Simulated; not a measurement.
# B2Os3Y, HSE06: a self-consistent calculation at fixed positions

Program: an electronic-structure code (development build), plane waves with its own PAW datasets. The cell is a known structure type with other elements put in, then strained and with its atoms displaced. It was generated, and needn't be a real material.

## Input

Lengths are in Å, energies in eV and positions fractional. Keys for the starting density, mixing and convergence are left out.

```yaml
crystal:
  lattice:
    - [5.684568, 0.017002, -0.034305]
    - [-2.827559, 4.804059, 0.025476]
    - [-0.019268, 0.005399, 3.188382]
  atoms:
    - { symbol: B, position: [0.302933, 0.631664, 0.082008] }
    - { symbol: B, position: [0.632007, 0.337946, 0.05768] }
    - { symbol: Os, position: [0.485163, 0.019901, 0.56558] }
    - { symbol: Os, position: [0.504177, 0.495157, 0.493734] }
    - { symbol: Os, position: [0.949609, 0.511587, 0.422353] }
    - { symbol: "Y", position: [0.000844, 0.066404, 0.056896] }
kpoints:
  mp_grid: { grid: [2, 3, 4], shift: [0, 0, 0] }
magnetization:
  spin_polarized: false
scf:
  occupations: { method: fermi_dirac, width: 0.0429 }
hamiltonian:
  pseudopotentials: { kind: paw }
  xc: hse06
basis:
  ecutwfc: 420
```

## Result

The hybrid ran on the mesh above. Its free energy and density were then corrected to a 4×4×6 mesh, by adding the change that a PBE run showed between the two meshes.

- Free energy: -38320.3676 eV per cell, -6386.7279 eV per atom (its zero depends on the PAW datasets)
- Valence electrons: 65
- k-points at the start of the run: 14
- Spin: not polarised

Electrons near each atom are the smooth valence density's integral over a sphere (radii in Å: B 1.15, Os 1.40, Y 1.40). The spheres may overlap, only waves up to 11 Å⁻¹ are summed, and the values aren't ionic charges.

| Atom | Electrons |
|---|---|
| B 1 | 2.95 |
| B 2 | 3.63 |
| Os 3 | 14.95 |
| Os 4 | 15.30 |
| Os 5 | 15.25 |
| Y 6 | 8.87 |

Long-wave Fourier components of the smooth valence density, as its integral over the cell times exp(-iG·r), in electrons:

| h k l | d, Å | Re | Im |
|---|---|---|---|
| 1 0 0 | 4.907 | -7.63 | 2.64 |
| 1 -1 0 | 4.881 | -5.95 | -5.35 |
| 0 1 0 | 4.812 | -8.17 | -4.57 |
| 0 0 1 | 3.188 | -19.0 | -4.46 |
| 2 -1 0 | 2.842 | -0.32 | 0.39 |
| 1 1 0 | 2.801 | -1.72 | -2.98 |
| 1 -2 0 | 2.787 | -3.37 | 5.15 |
| 1 -1 -1 | 2.684 | 8.82 | 7.30 |
| 1 0 -1 | 2.684 | 10.6 | 5.70 |
| 1 0 1 | 2.663 | 12.9 | -9.37 |
| 0 1 1 | 2.662 | 10.4 | 5.24 |
| 1 -1 1 | 2.655 | 8.65 | 5.15 |
| 0 1 -1 | 2.654 | 10.3 | -7.67 |
| 2 0 0 | 2.454 | 22.8 | 4.72 |

This state isn't known to be the ground state.
